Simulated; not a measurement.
# AgBr, BLYP: a self-consistent calculation at fixed positions

Program: an electronic-structure code (development build), plane waves with its own PAW datasets. The cell is a known structure type with other elements put in, at an estimated volume. It was generated, and needn't be a real material.

## Input

Lengths are in Å, energies in eV and positions fractional. Keys for the starting density, mixing and convergence are left out.

```yaml
crystal:
  lattice:
    - [0.0, 2.85016, 2.85016]
    - [2.85016, 0.0, 2.85016]
    - [2.85016, 2.85016, 0.0]
  atoms:
    - { symbol: Ag, position: [0.5, 0.5, 0.5] }
    - { symbol: Br, position: [0.0, 0.0, 0.0] }
kpoints:
  mp_grid: { grid: [6, 6, 6], shift: [0.0, 0.0, 0.0] }
magnetization:
  spin_polarized: false
scf:
  occupations: { method: fermi_dirac }
  lower_state_search: "off"
hamiltonian:
  pseudopotentials: { kind: paw }
  xc: blyp
basis:
  ecutwfc: 420
```

## Result

- Free energy: -10401.1571 eV per cell, -5200.5785 eV per atom (its zero depends on the PAW datasets)
- Energy extrapolated to zero smearing: -10401.1566 eV per cell
- Valence electrons: 26
- k-points at the start of the run: 16
- Spin: not polarised

Electrons near each atom are the smooth valence density's integral over a sphere (radii in Å: Ag 1.40, Br 1.40). The spheres may overlap, only waves up to 11 Å⁻¹ are summed, and the values aren't ionic charges.

| Atom | Electrons |
|---|---|
| Ag 1 | 17.91 |
| Br 2 | 6.13 |

Long-wave Fourier components of the smooth valence density, as its integral over the cell times exp(-iG·r), in electrons:

| h k l | d, Å | Re | Im |
|---|---|---|---|
| 0 0 1 | 3.291 | -10.1 | 0.00 |
| 0 1 0 | 3.291 | -10.1 | 0.00 |
| 1 0 0 | 3.291 | -10.1 | 0.00 |
| 1 1 1 | 3.291 | -10.1 | 0.00 |
| 0 1 1 | 2.850 | 14.8 | 0.00 |
| 1 0 1 | 2.850 | 14.8 | 0.00 |
| 1 1 0 | 2.850 | 14.8 | 0.00 |
| 0 1 -1 | 2.015 | 9.34 | 0.00 |
| 1 0 -1 | 2.015 | 9.34 | 0.00 |
| 1 1 2 | 2.015 | 9.34 | 0.00 |
| 1 -1 0 | 2.015 | 9.34 | 0.00 |
| 1 2 1 | 2.015 | 9.34 | 0.00 |
| 2 1 1 | 2.015 | 9.34 | 0.00 |
| 0 1 2 | 1.719 | -6.48 | 0.00 |

This state isn't known to be the ground state.
